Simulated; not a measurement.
# Br4Cd4Re4, PBE: a self-consistent calculation at fixed positions

Program: an electronic-structure code (development build), plane waves with its own PAW datasets. The cell is a known structure type with other elements put in, then strained and with its atoms displaced. It was generated, and needn't be a real material.

## Input

Lengths are in Å, energies in eV and positions fractional. Keys for the starting density, mixing and convergence are left out.

```yaml
crystal:
  lattice:
    - [7.575443, -0.039787, 0.396999]
    - [-0.023543, 4.306255, -0.221239]
    - [0.475223, -0.447548, 9.059263]
  atoms:
    - { symbol: Br, position: [0.065925, 0.325679, 0.647916] }
    - { symbol: Br, position: [0.452546, 0.722931, 0.172949] }
    - { symbol: Br, position: [0.547762, 0.278184, 0.841048] }
    - { symbol: Br, position: [0.941815, 0.677563, 0.275279] }
    - { symbol: Cd, position: [0.095597, 0.214501, 0.05429] }
    - { symbol: Cd, position: [0.420277, 0.788802, 0.563153] }
    - { symbol: Cd, position: [0.645489, 0.278149, 0.424695] }
    - { symbol: Cd, position: [0.870655, 0.795789, 0.9531] }
    - { symbol: Re, position: [0.237844, 0.201711, 0.366228] }
    - { symbol: Re, position: [0.259407, 0.74024, 0.876451] }
    - { symbol: Re, position: [0.738738, 0.262407, 0.120331] }
    - { symbol: Re, position: [0.757272, 0.780428, 0.641744] }
kpoints:
  mp_grid: { grid: [3, 4, 2], shift: [0.0, 0.0, 0.0] }
magnetization:
  spin_polarized: false
scf:
  occupations: { method: fermi_dirac }
  lower_state_search: "off"
hamiltonian:
  pseudopotentials: { kind: paw }
  xc: pbe
basis:
  ecutwfc: 420
```

## Result

- Free energy: -87603.1907 eV per cell, -7300.2659 eV per atom (its zero depends on the PAW datasets)
- Energy extrapolated to zero smearing: -87602.7763 eV per cell
- Valence electrons: 168
- k-points at the start of the run: 14
- Spin: not polarised

Electrons near each atom are the smooth valence density's integral over a sphere (radii in Å: Br 1.40, Cd 1.40, Re 1.40). The spheres may overlap, only waves up to 11 Å⁻¹ are summed, and the values aren't ionic charges.

| Atom | Electrons |
|---|---|
| Br 1 | 5.92 |
| Br 2 | 5.93 |
| Br 3 | 5.92 |
| Br 4 | 5.99 |
| Cd 5 | 18.89 |
| Cd 6 | 18.75 |
| Cd 7 | 18.74 |
| Cd 8 | 18.92 |
| Re 9 | 13.07 |
| Re 10 | 13.15 |
| Re 11 | 13.37 |
| Re 12 | 13.12 |

Long-wave Fourier components of the smooth valence density, as its integral over the cell times exp(-iG·r), in electrons:

| h k l | d, Å | Re | Im |
|---|---|---|---|
| 0 0 1 | 8.988 | 5.24 | -2.95 |
| 1 0 0 | 7.544 | -0.02 | 8.55 |
| 1 0 1 | 6.099 | 40.4 | -3.44 |
| 1 0 -1 | 5.504 | 36.1 | 3.33 |
| 0 0 2 | 4.494 | 34.8 | -2.00 |
| 0 1 0 | 4.290 | 7.56 | -0.10 |
| 1 0 2 | 4.050 | 12.6 | 0.73 |
| 0 1 -1 | 4.031 | 41.6 | -1.44 |
| 2 0 0 | 3.772 | -18.8 | -2.07 |
| 1 -1 0 | 3.734 | 2.47 | 2.30 |
| 0 1 1 | 3.730 | -34.6 | 3.35 |
| 1 1 0 | 3.725 | 2.94 | -9.95 |
| 1 0 -2 | 3.696 | -6.17 | 5.31 |
| 1 -1 1 | 3.631 | 6.30 | 2.66 |

This state isn't known to be the ground state.
